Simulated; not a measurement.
# GdCuGa3Be2Br2F2, r2SCAN: a self-consistent calculation at fixed positions

Program: an electronic-structure code (development build), plane waves with its own PAW datasets. The cell is a stack of two films. It was generated, and needn't be a real material.

## Input

Lengths are in Å, energies in eV and positions fractional. Keys for the starting density, mixing and convergence are left out.

```yaml
crystal:
  lattice:
    - [3.750848, -0.151584, 0.005054]
    - [-0.151584, 3.956606, -0.013049]
    - [0.015669, -0.040455, 12.435044]
  atoms:
    - { symbol: Gd, position: [0.78899, 0.626436, 0.401549] }
    - { symbol: Cu, position: [0.752454, 0.588691, 0.060557] }
    - { symbol: Ga, position: [0.242213, 0.589687, 0.180361] }
    - { symbol: Ga, position: [0.77373, 0.106614, 0.190908] }
    - { symbol: Ga, position: [0.227309, 0.072656, 0.303295] }
    - { symbol: Be, position: [0.203722, 0.907497, 0.627259] }
    - { symbol: Be, position: [0.69504, 0.439931, 0.925584] }
    - { symbol: Br, position: [0.206187, 0.960487, 0.852485] }
    - { symbol: Br, position: [0.712368, 0.401337, 0.705546] }
    - { symbol: F, position: [0.718746, 0.91778, 0.534062] }
    - { symbol: F, position: [0.213176, 0.397592, 0.545019] }
kpoints:
  mp_grid: { grid: [5, 5, 2], shift: [0.5, 0.5, 0.5] }
magnetization:
  spin_polarized: false
scf:
  occupations: { method: fermi_dirac }
  lower_state_search: standard
hamiltonian:
  pseudopotentials: { kind: paw }
  xc: r2scan
basis:
  ecutwfc: 500
```

## Result

- Free energy: -34732.2649 eV per cell, -3157.4786 eV per atom (its zero depends on the PAW datasets)
- Energy extrapolated to zero smearing: -34732.1701 eV per cell
- Valence electrons: 108
- k-points at the start of the run: 25
- Spin: not polarised

Electrons near each atom are the smooth valence density's integral over a sphere (radii in Å: Gd 1.40, Cu 1.40, Ga 1.40, Be 1.31, Br 1.40, F 0.96). The spheres may overlap, only waves up to 11 Å⁻¹ are summed, and the values aren't ionic charges.

| Atom | Electrons |
|---|---|
| Gd 1 | 16.06 |
| Cu 2 | 18.85 |
| Ga 3 | 12.34 |
| Ga 4 | 12.43 |
| Ga 5 | 12.64 |
| Be 6 | 0.94 |
| Be 7 | 1.97 |
| Br 8 | 6.07 |
| Br 9 | 6.14 |
| F 10 | 6.77 |
| F 11 | 6.70 |

Long-wave Fourier components of the smooth valence density, as its integral over the cell times exp(-iG·r), in electrons:

| h k l | d, Å | Re | Im |
|---|---|---|---|
| 0 0 1 | 12.435 | -1.76 | -35.0 |
| 0 0 2 | 6.217 | -1.54 | -11.3 |
| 0 0 3 | 4.145 | -9.01 | -6.23 |
| 0 1 0 | 3.947 | -13.2 | 10.1 |
| 0 1 -1 | 3.769 | -12.2 | 1.97 |
| 0 1 1 | 3.755 | -2.67 | 4.95 |
| 1 0 0 | 3.742 | 6.95 | 17.9 |
| 1 0 1 | 3.586 | 1.68 | 0.35 |
| 1 0 -1 | 3.581 | -4.75 | 10.0 |
| 0 1 -2 | 3.342 | -15.6 | 1.53 |
| 0 1 2 | 3.323 | -19.3 | 26.1 |
| 1 0 2 | 3.209 | 7.33 | 22.6 |
| 1 0 -2 | 3.203 | -9.37 | 17.1 |
| 0 0 4 | 3.109 | -1.97 | -6.60 |

This state isn't known to be the ground state.
